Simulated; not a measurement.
# Tl2, r2SCAN: a self-consistent calculation at fixed positions

Program: an electronic-structure code (development build), plane waves with its own PAW datasets. The cell is a slab in vacuum. It was generated, and needn't be a real material.

## Input

Lengths are in Å, energies in eV and positions fractional. Keys for the starting density, mixing and convergence are left out.

```yaml
crystal:
  lattice:
    - [3.39865, 0.0, 0.0]
    - [0.095367, 5.57508, 0.0]
    - [0.0, 0.0, 18.18746798]
  atoms:
    - { symbol: Tl, position: [0.471628, 0.315647, 0.46735478] }
    - { symbol: Tl, position: [0.040189, 0.711639, 0.53264523] }
kpoints:
  mp_grid: { grid: [5, 3, 1], shift: [0.0, 0.0, 0.0] }
magnetization:
  spin_polarized: false
scf:
  occupations: { method: fermi_dirac }
  lower_state_search: "off"
hamiltonian:
  pseudopotentials: { kind: paw }
  xc: r2scan
efield:
  axis: 3
  dipole_correction: true
basis:
  ecutwfc: 500
```

## Result

- Free energy: -22916.0397 eV per cell, -11458.0198 eV per atom (its zero depends on the PAW datasets)
- Energy extrapolated to zero smearing: -22916.0194 eV per cell
- Valence electrons: 26
- k-points at the start of the run: 8
- Spin: not polarised

Electrons near each atom are the smooth valence density's integral over a sphere (radii in Å: Tl 1.40). The spheres may overlap, only waves up to 11 Å⁻¹ are summed, and the values aren't ionic charges.

| Atom | Electrons |
|---|---|
| Tl 1 | 11.23 |
| Tl 2 | 11.23 |

Long-wave Fourier components of the smooth valence density, as its integral over the cell times exp(-iG·r), in electrons:

| h k l | d, Å | Re | Im |
|---|---|---|---|
| 0 0 1 | 18.188 | -24.9 | 0.00 |
| 0 0 2 | 9.094 | 22.0 | 0.00 |
| 0 0 3 | 6.062 | -17.8 | 0.00 |
| 0 1 0 | 5.575 | -6.73 | 0.58 |
| 0 1 1 | 5.330 | 2.52 | -0.22 |
| 0 1 -1 | 5.330 | 10.4 | -0.90 |
| 0 1 2 | 4.753 | 1.60 | -0.14 |
| 0 1 -2 | 4.753 | -13.1 | 1.13 |
| 0 0 4 | 4.547 | 13.1 | 0.00 |
| 0 1 3 | 4.104 | -5.11 | 0.44 |
| 0 1 -3 | 4.104 | 14.5 | -1.25 |
| 0 0 5 | 3.638 | -8.62 | 0.00 |
| 0 1 4 | 3.524 | 7.65 | -0.66 |
| 0 1 -4 | 3.524 | -14.7 | 1.26 |

This state isn't known to be the ground state.
